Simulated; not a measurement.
# Cs2S4Ag6, a composed functional: a self-consistent calculation at fixed positions

Program: an electronic-structure code (development build), plane waves with its own PAW datasets. The cell is strained, with displaced atoms. It was generated, and needn't be a real material.

## Input

Lengths are in Å, energies in eV and positions fractional. Keys for the starting density, mixing and convergence are left out.

```yaml
crystal:
  lattice:
    - [-0.108101, 4.399474, -0.028472]
    - [8.208875, -2.40188, 0.037363]
    - [3.514341, -0.033283, -8.248722]
  atoms:
    - { symbol: Cs, position: [0.163156, 0.264737, 0.948667] }
    - { symbol: Cs, position: [0.942473, 0.773527, 0.049862] }
    - { symbol: S, position: [0.194314, 0.371182, 0.299802] }
    - { symbol: S, position: [0.88105, 0.604936, 0.700489] }
    - { symbol: Ag, position: [0.532441, 0.20289, 0.364686] }
    - { symbol: Ag, position: [0.365173, 0.822494, 0.672624] }
    - { symbol: Ag, position: [0.786068, 0.409682, 0.590664] }
    - { symbol: Ag, position: [0.262687, 0.60368, 0.411774] }
    - { symbol: Ag, position: [0.002303, 0.11511, 0.604815] }
    - { symbol: Ag, position: [0.976337, 0.907923, 0.373322] }
    - { symbol: S, position: [0.516547, 0.995415, 0.793972] }
    - { symbol: S, position: [0.433393, 0.930224, 0.234521] }
kpoints:
  mp_grid: { grid: [4, 3, 2], shift: [0.5, 0.0, 0.5] }
magnetization:
  spin_polarized: false
scf:
  occupations: { method: fermi_dirac, width: 0.0267 }
  lower_state_search: "off"
hamiltonian:
  pseudopotentials: { kind: paw }
  xc: { exchange: { pbe: 0.23, slater: 0.77 }, correlation: lyp }
basis:
  ecutwfc: 420
```

## Result

- Free energy: -59109.5360 eV per cell, -4925.7947 eV per atom (its zero depends on the PAW datasets)
- Energy extrapolated to zero smearing: -59109.5360 eV per cell
- Valence electrons: 156
- k-points at the start of the run: 12
- Spin: not polarised

Electrons near each atom are the smooth valence density's integral over a sphere (radii in Å: Cs 1.40, S 1.32, Ag 1.40). The spheres may overlap, only waves up to 11 Å⁻¹ are summed, and the values aren't ionic charges.

| Atom | Electrons |
|---|---|
| Cs 1 | 6.66 |
| Cs 2 | 6.71 |
| S 3 | 5.27 |
| S 4 | 5.44 |
| Ag 5 | 18.07 |
| Ag 6 | 18.38 |
| Ag 7 | 18.28 |
| Ag 8 | 18.16 |
| Ag 9 | 18.02 |
| Ag 10 | 18.08 |
| S 11 | 5.52 |
| S 12 | 5.34 |

Long-wave Fourier components of the smooth valence density, as the integral over the cell of the density times exp(-iG·r), in electrons:

| h k l | d, Å | Re | Im |
|---|---|---|---|
| 0 0 1 | 8.258 | -63.9 | 0.67 |
| 0 1 0 | 7.504 | 14.7 | -0.01 |
| 0 1 1 | 7.097 | -0.68 | 4.65 |
| 0 1 -1 | 4.715 | 2.97 | 5.68 |
| 0 1 2 | 4.416 | -13.3 | -7.01 |
| 1 -1 0 | 4.277 | -16.2 | -4.81 |
| 1 0 0 | 4.162 | 11.3 | -11.2 |
| 0 0 2 | 4.129 | 0.14 | 4.17 |
| 0 2 1 | 4.064 | -12.2 | 7.17 |
| 1 -1 -1 | 3.960 | 19.8 | 13.7 |
| 1 0 1 | 3.910 | -13.6 | 4.24 |
| 0 2 0 | 3.752 | -4.97 | 6.44 |
| 1 -1 1 | 3.654 | 4.83 | -11.8 |
| 1 0 -1 | 3.549 | 1.09 | -3.16 |

This state isn't known to be the ground state.
